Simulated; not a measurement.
# HLu3, B3LYP5: a self-consistent calculation at fixed positions

Program: an electronic-structure code (development build), plane waves with its own PAW datasets. The cell is a known structure type with other elements put in, then strained and with its atoms displaced. It was generated, and needn't be a real material.

## Input

Lengths are in Å, energies in eV and positions fractional. Keys for the starting density, mixing and convergence are left out.

```yaml
crystal:
  lattice:
    - [4.462843, 0.161792, -0.068339]
    - [0.161792, 4.351452, -0.028206]
    - [-0.068339, -0.028206, 4.348276]
  atoms:
    - { symbol: H, position: [0.971511, 0.986079, 0.962133] }
    - { symbol: Lu, position: [0.019098, 0.493955, 0.513971] }
    - { symbol: Lu, position: [0.496993, 0.010612, 0.514999] }
    - { symbol: Lu, position: [0.522339, 0.443462, 0.971078] }
kpoints:
  mp_grid: { grid: [3, 3, 3], shift: [0, 0, 0] }
magnetization:
  spin_polarized: false
scf:
  occupations: { method: fermi_dirac }
hamiltonian:
  pseudopotentials: { kind: paw }
  xc: b3lyp5
basis:
  ecutwfc: 420
```

## Result

The hybrid ran on the mesh above. Its free energy and density were then corrected to a 4×4×4 mesh, by adding the change that a BLYP run showed between the two meshes.

- Free energy: -44221.0083 eV per cell, -11055.2521 eV per atom (its zero depends on the PAW datasets)
- Valence electrons: 76
- k-points at the start of the run: 14
- Spin: not polarised

Electrons near each atom are the smooth valence density's integral over a sphere (radii in Å: H 0.66, Lu 1.40). The spheres may overlap, only waves up to 11 Å⁻¹ are summed, and the values aren't ionic charges.

| Atom | Electrons |
|---|---|
| H 1 | 0.51 |
| Lu 2 | 23.10 |
| Lu 3 | 23.16 |
| Lu 4 | 23.15 |

Long-wave Fourier components of the smooth valence density, as its integral over the cell times exp(-iG·r), in electrons:

| h k l | d, Å | Re | Im |
|---|---|---|---|
| 1 0 0 | 4.452 | -19.8 | 0.17 |
| 0 0 1 | 4.346 | -19.9 | 7.65 |
| 0 1 0 | 4.343 | -18.4 | -9.24 |
| 1 1 0 | 3.229 | -17.5 | 6.33 |
| 1 0 -1 | 3.158 | -16.0 | 8.10 |
| 0 1 -1 | 3.090 | -16.6 | -1.39 |
| 1 0 1 | 3.064 | -16.3 | 1.81 |
| 0 1 1 | 3.055 | -13.8 | -6.68 |
| 1 -1 0 | 3.001 | -18.1 | -6.85 |
| 1 1 -1 | 2.630 | 47.9 | 1.34 |
| 1 1 1 | 2.555 | 45.3 | 1.42 |
| 1 -1 -1 | 2.484 | 42.4 | -7.98 |
| 1 -1 1 | 2.455 | 44.4 | -8.21 |
| 2 0 0 | 2.226 | 41.1 | -6.42 |

This state isn't known to be the ground state.
